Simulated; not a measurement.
# Au5Sn, a composed functional: a self-consistent calculation at fixed positions

Program: an electronic-structure code (development build), plane waves with its own PAW datasets. The cell is disordered. It was generated, and needn't be a real material.

## Input

Lengths are in Å, energies in eV and positions fractional. Keys for the starting density, mixing and convergence are left out.

```yaml
crystal:
  lattice:
    - [4.759563, 0.616529, 0.151438]
    - [-0.601714, 4.416829, 0.390517]
    - [0.107532, 0.046126, 5.083899]
  atoms:
    - { symbol: Au, position: [0.974771, 0.096867, 0.165446] }
    - { symbol: Au, position: [0.899877, 0.570202, 0.433921] }
    - { symbol: Sn, position: [0.670612, 0.900384, 0.795171] }
    - { symbol: Au, position: [0.194818, 0.139675, 0.648698] }
    - { symbol: Au, position: [0.13833, 0.613192, 0.917168] }
    - { symbol: Au, position: [0.412826, 0.780135, 0.313334] }
kpoints:
  mp_grid: { grid: [4, 4, 4], shift: [0.5, 0.5, 0.5] }
magnetization:
  spin_polarized: false
scf:
  occupations: { method: gaussian, width: 0.0843 }
  lower_state_search: "off"
hamiltonian:
  pseudopotentials: { kind: paw }
  xc: { exchange: r2scan, correlation: pbesol }
basis:
  ecutwfc: 500
```

## Result

- Free energy: -71932.9996 eV per cell, -11988.8333 eV per atom (its zero depends on the PAW datasets)
- Energy extrapolated to zero smearing: -71932.9965 eV per cell
- Valence electrons: 109
- k-points at the start of the run: 32
- Spin: not polarised

Electrons near each atom are the smooth valence density's integral over a sphere (radii in Å: Au 1.40, Sn 1.40). The spheres may overlap, only waves up to 11 Å⁻¹ are summed, and the values aren't ionic charges.

| Atom | Electrons |
|---|---|
| Au 1 | 18.21 |
| Au 2 | 18.24 |
| Sn 3 | 12.44 |
| Au 4 | 18.24 |
| Au 5 | 18.24 |
| Au 6 | 18.13 |

Long-wave Fourier components of the smooth valence density, as its integral over the cell times exp(-iG·r), in electrons:

| h k l | d, Å | Re | Im |
|---|---|---|---|
| 0 0 1 | 5.056 | -5.15 | -3.34 |
| 1 0 0 | 4.795 | 24.7 | -13.4 |
| 0 1 0 | 4.455 | 8.31 | 17.0 |
| 1 0 1 | 3.577 | 10.8 | -4.04 |
| 0 1 1 | 3.510 | 10.3 | 3.09 |
| 1 0 -1 | 3.388 | -1.14 | -1.06 |
| 1 -1 0 | 3.278 | -4.93 | 13.3 |
| 1 1 0 | 3.249 | -10.7 | -14.0 |
| 0 1 -1 | 3.197 | -2.43 | -1.06 |
| 1 1 1 | 2.874 | -0.54 | 0.81 |
| 1 -1 -1 | 2.791 | -8.69 | 9.41 |
| 1 -1 1 | 2.711 | 1.47 | 20.7 |
| 1 1 -1 | 2.611 | 28.2 | 35.7 |
| 0 0 2 | 2.528 | -8.79 | 8.47 |

This state isn't known to be the ground state.
